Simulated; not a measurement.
# Co2N2, PBE +U: a self-consistent calculation at fixed positions

Program: an electronic-structure code (development build), plane waves with its own PAW datasets. The cell is a known structure type with other elements put in, at an estimated volume. It was generated, and needn't be a real material.

## Input

Lengths are in Å, energies in eV and positions fractional. Keys for the starting density, mixing and convergence are left out.

```yaml
crystal:
  lattice:
    - [4.06144493, 2.03072247, 2.03072247]
    - [2.03072247, 4.06144493, 2.03072247]
    - [2.03072247, 2.03072247, 4.06144493]
  symmetry: { detect: false, time_reversal: true }
  atoms:
    - { symbol: Co, position: [0.0, 0.0, 0.0], spin: 4.0 }
    - { symbol: Co, position: [0.5, 0.5, 0.5], spin: 4.0 }
    - { symbol: "N", position: [0.25, 0.25, 0.25] }
    - { symbol: "N", position: [0.75, 0.75, 0.75] }
kpoints:
  mp_grid: { grid: [7, 7, 7], shift: [0.0, 0.0, 0.0] }
magnetization:
  spin_polarized: true
scf:
  occupations: { method: fermi_dirac }
hamiltonian:
  pseudopotentials: { kind: paw }
  xc: pbe
  hubbard:
    projectors: all-electron-ortho-atomic
    sites: [{ species: Co, l: d, u_eff: 7.0 }]
basis:
  ecutwfc: 420
```

## Result

- Free energy: -11011.6028 eV per cell, -2752.9007 eV per atom (its zero depends on the PAW datasets)
- Energy extrapolated to zero smearing: -11011.5853 eV per cell
- Valence electrons: 44
- k-points at the start of the run: 172
- Spin: collinear
- Total spin moment of the cell: about 4.0 μB

Electrons near each atom are the smooth valence density's integral over a sphere (radii in Å: Co 1.39, N 1.02). The spheres may overlap, only waves up to 11 Å⁻¹ are summed, and the values aren't ionic charges. The spin moments are the program's own, from other spheres that don't overlap.

| Atom | Electrons | Spin moment, μB |
|---|---|---|
| Co 1 | 17.11 | 2.24 |
| Co 2 | 17.11 | 2.25 |
| N 3 | 4.97 | -0.35 |
| N 4 | 4.97 | -0.35 |

Long-wave Fourier components of the smooth valence density, as its integral over the cell times exp(-iG·r), in electrons:

| h k l | d, Å | Re | Im |
|---|---|---|---|
| 0 0 1 | 2.449 | 0.05 | 0.00 |
| 0 1 0 | 2.449 | 0.05 | 0.00 |
| 1 0 0 | 2.449 | 0.07 | 0.00 |
| 2 2 2 | 2.345 | 16.3 | 0.00 |
| 0 1 1 | 2.345 | 16.3 | 0.00 |
| 1 0 1 | 2.345 | 16.2 | 0.00 |
| 1 1 0 | 2.345 | 16.2 | 0.00 |
| 1 1 2 | 2.031 | 23.6 | 0.00 |
| 1 2 1 | 2.031 | 23.6 | 0.00 |
| 2 1 1 | 2.031 | 23.6 | 0.00 |
| 2 1 2 | 1.863 | -0.11 | 0.00 |
| 2 2 1 | 1.863 | -0.11 | 0.00 |
| 3 3 3 | 1.563 | -0.07 | 0.00 |
| 3 2 2 | 1.563 | -0.14 | 0.00 |

This state isn't known to be the ground state.
